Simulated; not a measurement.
# Nb2O8Tb2, a composed functional: a self-consistent calculation at fixed positions

Program: an electronic-structure code (development build), plane waves with its own PAW datasets. The cell is disordered. It was generated, and needn't be a real material.

## Input

Lengths are in Å, energies in eV and positions fractional. Keys for the starting density, mixing and convergence are left out.

```yaml
crystal:
  lattice:
    - [4.790738, 1.007498, -0.274847]
    - [0.005562, 5.446814, 0.257912]
    - [0.279748, 0.813639, 6.264017]
  atoms:
    - { symbol: Nb, position: [0.120175, 0.740541, 0.879502] }
    - { symbol: Nb, position: [0.493053, 0.956861, 0.586522] }
    - { symbol: O, position: [0.63257, 0.93464, 0.937609] }
    - { symbol: O, position: [0.517729, 0.489714, 0.790536] }
    - { symbol: O, position: [0.761715, 0.739962, 0.339381] }
    - { symbol: O, position: [0.548382, 0.534141, 0.515735] }
    - { symbol: O, position: [0.026302, 0.990998, 0.276395] }
    - { symbol: O, position: [0.151646, 0.751726, 0.506498] }
    - { symbol: O, position: [0.93811, 0.032044, 0.534659] }
    - { symbol: O, position: [0.865137, 0.656401, 0.602458] }
    - { symbol: Tb, position: [0.003428, 0.257457, 0.839702] }
    - { symbol: Tb, position: [0.18034, 0.401896, 0.301125] }
kpoints:
  mp_grid: { grid: [4, 4, 3], shift: [0.5, 0.5, 0.5] }
magnetization:
  spin_polarized: false
scf:
  occupations: { method: fermi_dirac }
  lower_state_search: "off"
hamiltonian:
  pseudopotentials: { kind: paw }
  xc: { exchange: { rpw86: 0.21, b88: 0.79 }, correlation: pbe }
basis:
  ecutwfc: 420
```

## Result

- Free energy: -33633.0320 eV per cell, -2802.7527 eV per atom (its zero depends on the PAW datasets)
- Energy extrapolated to zero smearing: -33632.2675 eV per cell
- Valence electrons: 112
- k-points at the start of the run: 24
- Spin: not polarised

Electrons near each atom are the smooth valence density's integral over a sphere (radii in Å: Nb 1.40, O 0.95, Tb 1.40). The spheres may overlap, only waves up to 11 Å⁻¹ are summed, and the values aren't ionic charges.

| Atom | Electrons |
|---|---|
| Nb 1 | 11.33 |
| Nb 2 | 11.18 |
| O 3 | 5.45 |
| O 4 | 5.51 |
| O 5 | 5.45 |
| O 6 | 5.45 |
| O 7 | 5.45 |
| O 8 | 5.59 |
| O 9 | 5.59 |
| O 10 | 5.64 |
| Tb 11 | 17.02 |
| Tb 12 | 16.95 |

Long-wave Fourier components of the smooth valence density, as its integral over the cell times exp(-iG·r), in electrons:

| h k l | d, Å | Re | Im |
|---|---|---|---|
| 0 0 1 | 6.223 | -15.9 | 14.1 |
| 0 1 0 | 5.255 | -2.52 | 5.65 |
| 1 0 0 | 4.799 | 22.1 | -8.88 |
| 0 1 1 | 4.417 | -1.49 | -4.22 |
| 1 1 0 | 3.971 | -6.99 | 0.22 |
| 1 0 -1 | 3.842 | 15.0 | 1.45 |
| 1 0 1 | 3.760 | -1.91 | -3.83 |
| 0 1 -1 | 3.706 | 1.92 | -14.4 |
| 1 1 1 | 3.536 | 15.9 | 8.43 |
| 1 -1 0 | 3.230 | 7.30 | 18.3 |
| 1 1 -1 | 3.186 | -9.46 | -12.4 |
| 0 0 2 | 3.112 | -4.15 | 22.5 |
| 1 -1 -1 | 3.024 | -10.7 | 17.6 |
| 0 1 2 | 2.912 | 19.9 | 6.78 |

This state isn't known to be the ground state.
